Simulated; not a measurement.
# V6Sb2, PBE: a self-consistent calculation at fixed positions

Program: an electronic-structure code (development build), plane waves with its own PAW datasets. The cell matches entry 1527515 of the Crystallography Open Database, at 1.048 times its volume per atom.

## Input

Lengths are in Å, energies in eV and positions fractional. Keys for the starting density, mixing and convergence are left out.

```yaml
crystal:
  lattice:
    - [4.976334, 0.0, 0.0]
    - [0.0, 4.976334, 0.0]
    - [0.0, 0.0, 4.976334]
  atoms:
    - { symbol: V, position: [0.25, 0.0, 0.5] }
    - { symbol: V, position: [0.5, 0.75, 0.0] }
    - { symbol: V, position: [0.75, 0.0, 0.5] }
    - { symbol: V, position: [0.5, 0.25, 0.0] }
    - { symbol: V, position: [0.0, 0.5, 0.75] }
    - { symbol: V, position: [0.0, 0.5, 0.25] }
    - { symbol: Sb, position: [0.0, 0.0, 0.0] }
    - { symbol: Sb, position: [0.5, 0.5, 0.5] }
kpoints:
  mp_grid: { grid: [4, 4, 4], shift: [0.0, 0.0, 0.0] }
magnetization:
  spin_polarized: false
scf:
  occupations: { method: fermi_dirac }
  lower_state_search: "off"
hamiltonian:
  pseudopotentials: { kind: paw }
  xc: pbe
basis:
  ecutwfc: 420
```

## Result

- Free energy: -30445.1640 eV per cell, -3805.6455 eV per atom (its zero depends on the PAW datasets)
- Energy extrapolated to zero smearing: -30445.0703 eV per cell
- Valence electrons: 108
- k-points at the start of the run: 10
- Spin: not polarised

Electrons near each atom are the smooth valence density's integral over a sphere (radii in Å: V 1.40, Sb 1.40). The spheres may overlap, only waves up to 11 Å⁻¹ are summed, and the values aren't ionic charges.

| Atom | Electrons |
|---|---|
| V 1 | 12.34 |
| V 2 | 12.34 |
| V 3 | 12.34 |
| V 4 | 12.34 |
| V 5 | 12.34 |
| V 6 | 12.34 |
| Sb 7 | 13.50 |
| Sb 8 | 13.50 |

Long-wave Fourier components of the smooth valence density, as its integral over the cell times exp(-iG·r), in electrons:

| h k l | d, Å | Re | Im |
|---|---|---|---|
| 0 1 1 | 3.519 | 1.36 | 0.00 |
| 0 1 -1 | 3.519 | 1.36 | 0.00 |
| 1 0 1 | 3.519 | 1.36 | 0.00 |
| 1 0 -1 | 3.519 | 1.36 | 0.00 |
| 1 1 0 | 3.519 | 1.36 | 0.00 |
| 1 -1 0 | 3.519 | 1.36 | 0.00 |
| 0 0 2 | 2.488 | 29.3 | 0.00 |
| 0 2 0 | 2.488 | 29.3 | 0.00 |
| 2 0 0 | 2.488 | 29.3 | 0.00 |
| 0 1 2 | 2.225 | 25.4 | 0.00 |
| 0 1 -2 | 2.225 | 25.4 | 0.00 |
| 0 2 1 | 2.225 | -25.4 | 0.00 |
| 0 2 -1 | 2.225 | -25.4 | 0.00 |
| 1 0 2 | 2.225 | -25.4 | 0.00 |

This state isn't known to be the ground state.
